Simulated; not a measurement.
# Ga4Os2Sc2, a composed functional: a self-consistent calculation at fixed positions

Program: an electronic-structure code (development build), plane waves with its own PAW datasets. The cell is a known structure type with other elements put in, at an estimated volume. It was generated, and needn't be a real material.

## Input

Lengths are in Å, energies in eV and positions fractional. Keys for the starting density, mixing and convergence are left out.

```yaml
crystal:
  lattice:
    - [4.011766, 0.0, 0.0]
    - [2.005883, -4.879962, 0.0]
    - [0.0, 0.0, -6.428925]
  atoms:
    - { symbol: Ga, position: [0.356, 0.288, 0.944] }
    - { symbol: Ga, position: [0.644, 0.712, 0.444] }
    - { symbol: Ga, position: [0.644, 0.712, 0.056] }
    - { symbol: Ga, position: [0.356, 0.288, 0.556] }
    - { symbol: Os, position: [0.791, 0.418, 0.75] }
    - { symbol: Os, position: [0.209, 0.582, 0.25] }
    - { symbol: Sc, position: [0.072, 0.856, 0.75] }
    - { symbol: Sc, position: [0.928, 0.144, 0.25] }
kpoints:
  mp_grid: { grid: [3, 3, 2], shift: [0, 0, 0] }
magnetization:
  spin_polarized: false
scf:
  occupations: { method: fermi_dirac }
hamiltonian:
  pseudopotentials: { kind: paw }
  xc: { preset: r2scan0, exx: 0.055 }
basis:
  ecutwfc: 500
```

## Result

The hybrid ran on the mesh above. Its free energy and density were then corrected to a 5×4×3 mesh, by adding the change that an r2SCAN run showed between the two meshes.

- Free energy: -42237.0382 eV per cell, -5279.6298 eV per atom (its zero depends on the PAW datasets)
- Valence electrons: 106
- k-points at the start of the run: 8
- Spin: not polarised

Electrons near each atom are the smooth valence density's integral over a sphere (radii in Å: Ga 1.40, Os 1.40, Sc 1.40). The spheres may overlap, only waves up to 11 Å⁻¹ are summed, and the values aren't ionic charges.

| Atom | Electrons |
|---|---|
| Ga 1 | 12.67 |
| Ga 2 | 12.67 |
| Ga 3 | 12.67 |
| Ga 4 | 12.67 |
| Os 5 | 15.34 |
| Os 6 | 15.34 |
| Sc 7 | 9.56 |
| Sc 8 | 9.56 |

Long-wave Fourier components of the smooth valence density, as its integral over the cell times exp(-iG·r), in electrons:

| h k l | d, Å | Re | Im |
|---|---|---|---|
| 0 1 0 | 4.880 | -22.3 | 0.00 |
| 0 1 1 | 3.887 | 13.1 | 0.00 |
| 0 1 -1 | 3.887 | -13.1 | 0.00 |
| 1 0 0 | 3.711 | -6.02 | 0.00 |
| 1 1 0 | 3.711 | -6.02 | 0.00 |
| 0 0 2 | 3.215 | -4.16 | 0.00 |
| 1 0 1 | 3.214 | -3.00 | 0.00 |
| 1 0 -1 | 3.214 | 3.00 | 0.00 |
| 1 1 1 | 3.214 | 3.00 | 0.00 |
| 1 1 -1 | 3.214 | -3.00 | 0.00 |
| 0 1 2 | 2.684 | 0.91 | 0.00 |
| 0 1 -2 | 2.684 | 0.91 | 0.00 |
| 1 2 0 | 2.527 | 21.8 | 0.00 |
| 1 -1 0 | 2.527 | 21.8 | 0.00 |

This state isn't known to be the ground state.
